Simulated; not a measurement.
# Pd4U2Si4, PBE: a self-consistent calculation at fixed positions

Program: an electronic-structure code (development build), plane waves with its own PAW datasets. The cell matches entry 1538715 of the Crystallography Open Database, at 1.005 times its volume per atom.

## Input

Lengths are in Å, energies in eV and positions fractional. Keys for the starting density, mixing and convergence are left out.

```yaml
crystal:
  lattice:
    - [-2.04798213, 2.04798213, 5.03405929]
    - [2.04798213, -2.04798213, 5.03405929]
    - [4.09596427, 4.09596427, -10.06811858]
  atoms:
    - { symbol: Pd, position: [0.75, 0.25, 0.25], spin: 1.0 }
    - { symbol: Pd, position: [0.75, 0.25, 0.75], spin: -1.0 }
    - { symbol: Pd, position: [0.25, 0.75, 0.25], spin: 1.0 }
    - { symbol: Pd, position: [0.25, 0.75, 0.75], spin: -1.0 }
    - { symbol: U, position: [0.0, 0.0, 0.0], spin: 2.0 }
    - { symbol: U, position: [0.0, 0.0, 0.5], spin: -2.0 }
    - { symbol: Si, position: [0.375, 0.375, 0.0] }
    - { symbol: Si, position: [0.375, 0.375, 0.5] }
    - { symbol: Si, position: [0.625, 0.625, 0.0] }
    - { symbol: Si, position: [0.625, 0.625, 0.5] }
kpoints:
  mp_grid: { grid: [5, 5, 3], shift: [0.5, 0.5, 0.0] }
magnetization:
  spin_polarized: true
scf:
  occupations: { method: fermi_dirac }
hamiltonian:
  pseudopotentials: { kind: paw }
  xc: pbe
basis:
  ecutwfc: 420
```

## Result

- Free energy: -58621.6938 eV per cell, -5862.1694 eV per atom (its zero depends on the PAW datasets)
- Energy extrapolated to zero smearing: -58621.4184 eV per cell
- Valence electrons: 116
- k-points at the start of the run: 24
- Spin: collinear
- Total spin moment of the cell: about 0.0 μB

Electrons near each atom are the smooth valence density's integral over a sphere (radii in Å: Pd 1.40, U 1.40, Si 1.40). The spheres may overlap, only waves up to 11 Å⁻¹ are summed, and the values aren't ionic charges. The spin moments are the program's own, from other spheres that don't overlap.

| Atom | Electrons | Spin moment, μB |
|---|---|---|
| Pd 1 | 17.70 | 0.00 |
| Pd 2 | 17.70 | 0.00 |
| Pd 3 | 17.70 | 0.00 |
| Pd 4 | 17.70 | 0.00 |
| U 5 | 10.80 | 2.09 |
| U 6 | 10.80 | -2.09 |
| Si 7 | 3.81 | 0.00 |
| Si 8 | 3.81 | 0.00 |
| Si 9 | 3.81 | 0.00 |
| Si 10 | 3.81 | 0.00 |

Long-wave Fourier components of the smooth valence density, as the integral over the cell of the density times exp(-iG·r), in electrons:

| h k l | d, Å | Re | Im |
|---|---|---|---|
| 1 1 -2 | 5.034 | -41.5 | 0.00 |
| 0 1 0 | 3.794 | 9.88 | 0.00 |
| 0 1 -2 | 3.794 | 9.88 | 0.00 |
| 1 0 0 | 3.794 | 9.88 | 0.00 |
| 1 0 -2 | 3.794 | 9.88 | 0.00 |
| 0 0 2 | 2.896 | -31.3 | 0.00 |
| 1 -1 0 | 2.896 | -31.3 | 0.00 |
| 1 2 -4 | 2.596 | 10.1 | 0.00 |
| 1 2 -2 | 2.596 | 10.1 | 0.00 |
| 2 1 -2 | 2.596 | 10.1 | 0.00 |
| 2 1 -4 | 2.596 | 10.1 | 0.00 |
| 2 2 -4 | 2.517 | 44.9 | 0.00 |
| 1 1 0 | 2.510 | 47.1 | 0.00 |
| 1 1 -4 | 2.510 | 47.1 | 0.00 |

This state isn't known to be the ground state. An open f shell has many self-consistent states, and a run often ends in a higher one.
